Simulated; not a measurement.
# Bi2Mg2BaSb2Cd2Ag2, PBE: a self-consistent calculation at fixed positions

Program: an electronic-structure code (development build), plane waves with its own PAW datasets. The cell is a stack of two films. It was generated, and needn't be a real material.

## Input

Lengths are in Å, energies in eV and positions fractional. Keys for the starting density, mixing and convergence are left out.

```yaml
crystal:
  lattice:
    - [4.56765, 0.125817, -0.048733]
    - [2.392784, 4.204322, 0.002247]
    - [-0.166669, 0.105099, 16.110543]
  atoms:
    - { symbol: Bi, position: [0.670287, 0.042445, 0.075876] }
    - { symbol: Bi, position: [0.007106, 0.374265, 0.339682] }
    - { symbol: Mg, position: [0.679496, 0.041857, 0.282838] }
    - { symbol: Mg, position: [0.019088, 0.378236, 0.131108] }
    - { symbol: Ba, position: [0.345563, 0.702998, 0.48334] }
    - { symbol: Sb, position: [0.10243, 0.092092, 0.625441] }
    - { symbol: Sb, position: [0.459652, 0.408709, 0.835017] }
    - { symbol: Cd, position: [0.766983, 0.770435, 0.729548] }
    - { symbol: Cd, position: [0.091444, 0.103738, 0.938691] }
    - { symbol: Ag, position: [0.452603, 0.416232, 0.676557] }
    - { symbol: Ag, position: [0.772179, 0.7628, 0.886041] }
kpoints:
  mp_grid: { grid: [5, 4, 2], shift: [0.0, 0.5, 0.0] }
magnetization:
  spin_polarized: false
scf:
  occupations: { method: fermi_dirac }
  lower_state_search: "off"
hamiltonian:
  pseudopotentials: { kind: paw }
  xc: pbe
basis:
  ecutwfc: 420
```

## Result

- Free energy: -79249.6418 eV per cell, -7204.5129 eV per atom (its zero depends on the PAW datasets)
- Energy extrapolated to zero smearing: -79249.5916 eV per cell
- Valence electrons: 168
- k-points at the start of the run: 20
- Spin: not polarised

Electrons near each atom are the smooth valence density's integral over a sphere (radii in Å: Bi 1.40, Mg 1.40, Ba 1.40, Sb 1.40, Cd 1.40, Ag 1.40). The spheres may overlap, only waves up to 11 Å⁻¹ are summed, and the values aren't ionic charges.

| Atom | Electrons |
|---|---|
| Bi 1 | 12.98 |
| Bi 2 | 13.03 |
| Mg 3 | 8.87 |
| Mg 4 | 8.89 |
| Ba 5 | 7.46 |
| Sb 6 | 13.27 |
| Sb 7 | 13.20 |
| Cd 8 | 18.83 |
| Cd 9 | 18.73 |
| Ag 10 | 18.31 |
| Ag 11 | 18.23 |

Long-wave Fourier components of the smooth valence density, as its integral over the cell times exp(-iG·r), in electrons:

| h k l | d, Å | Re | Im |
|---|---|---|---|
| 0 0 1 | 16.107 | 19.0 | 42.0 |
| 0 0 2 | 8.053 | -18.7 | 7.37 |
| 0 0 3 | 5.369 | 22.8 | 5.86 |
| 0 1 0 | 4.136 | 5.87 | -11.2 |
| 1 1 0 | 4.089 | -16.0 | 5.20 |
| 0 0 4 | 4.027 | -28.8 | 12.5 |
| 0 1 1 | 4.020 | -2.95 | -8.71 |
| 0 1 -1 | 3.993 | 34.1 | 5.22 |
| 1 1 -1 | 3.975 | -7.56 | -4.21 |
| 1 1 1 | 3.952 | -21.3 | 12.2 |
| 1 0 0 | 3.907 | 7.73 | 18.4 |
| 1 0 -1 | 3.818 | 8.97 | 31.9 |
| 1 0 1 | 3.775 | 5.90 | 0.43 |
| 0 1 2 | 3.700 | 7.40 | -6.96 |

This state isn't known to be the ground state.
